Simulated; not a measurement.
# As2H2, a composed functional: a self-consistent calculation at fixed positions

Program: an electronic-structure code (development build), plane waves with its own PAW datasets. The cell is a known structure type with other elements put in, at an estimated volume. It was generated, and needn't be a real material.

## Input

Lengths are in Å, energies in eV and positions fractional. Keys for the starting density, mixing and convergence are left out.

```yaml
crystal:
  lattice:
    - [0.0, 3.163441, 0.0]
    - [3.163441, 0.0, 0.0]
    - [1.58172, 1.58172, -5.352288]
  atoms:
    - { symbol: As, position: [0.416, 0.416, 0.168] }
    - { symbol: As, position: [0.166, 0.666, 0.668] }
    - { symbol: H, position: [0.0, 0.0, 0.0] }
    - { symbol: H, position: [0.75, 0.25, 0.5] }
kpoints:
  mp_grid: { grid: [6, 6, 4], shift: [0.0, 0.0, 0.5] }
magnetization:
  spin_polarized: false
scf:
  occupations: { method: fermi_dirac }
  lower_state_search: "off"
hamiltonian:
  pseudopotentials: { kind: paw }
  xc: { exchange: { pbe: 0.15, b88: 0.85 }, correlation: lda }
basis:
  ecutwfc: 420
```

## Result

- Free energy: -9833.1769 eV per cell, -2458.2942 eV per atom (its zero depends on the PAW datasets)
- Energy extrapolated to zero smearing: -9833.1541 eV per cell
- Valence electrons: 32
- k-points at the start of the run: 42
- Spin: not polarised

Electrons near each atom are the smooth valence density's integral over a sphere (radii in Å: As 1.40, H 0.66). The spheres may overlap, only waves up to 11 Å⁻¹ are summed, and the values aren't ionic charges.

| Atom | Electrons |
|---|---|
| As 1 | 13.66 |
| As 2 | 13.66 |
| H 3 | 0.55 |
| H 4 | 0.55 |

Long-wave Fourier components of the smooth valence density, as its integral over the cell times exp(-iG·r), in electrons:

| h k l | d, Å | Re | Im |
|---|---|---|---|
| 0 1 0 | 3.034 | -13.1 | 2.96 |
| 0 1 1 | 3.034 | -13.1 | -2.96 |
| 1 0 0 | 3.034 | -2.96 | -13.1 |
| 1 0 1 | 3.034 | -2.96 | 13.1 |
| 0 0 2 | 2.676 | -8.31 | -15.8 |
| 0 1 2 | 2.367 | 8.99 | 7.73 |
| 0 1 -1 | 2.367 | 8.99 | -7.73 |
| 1 0 2 | 2.367 | -7.73 | 8.99 |
| 1 0 -1 | 2.367 | -7.73 | -8.99 |
| 1 1 2 | 2.064 | 8.13 | -12.8 |
| 1 -1 1 | 2.064 | 8.13 | -12.8 |
| 1 -1 -1 | 2.064 | 8.13 | 12.8 |
| 1 1 0 | 2.064 | 8.13 | 12.8 |
| 0 1 3 | 1.773 | 2.78 | 8.90 |

This state isn't known to be the ground state.
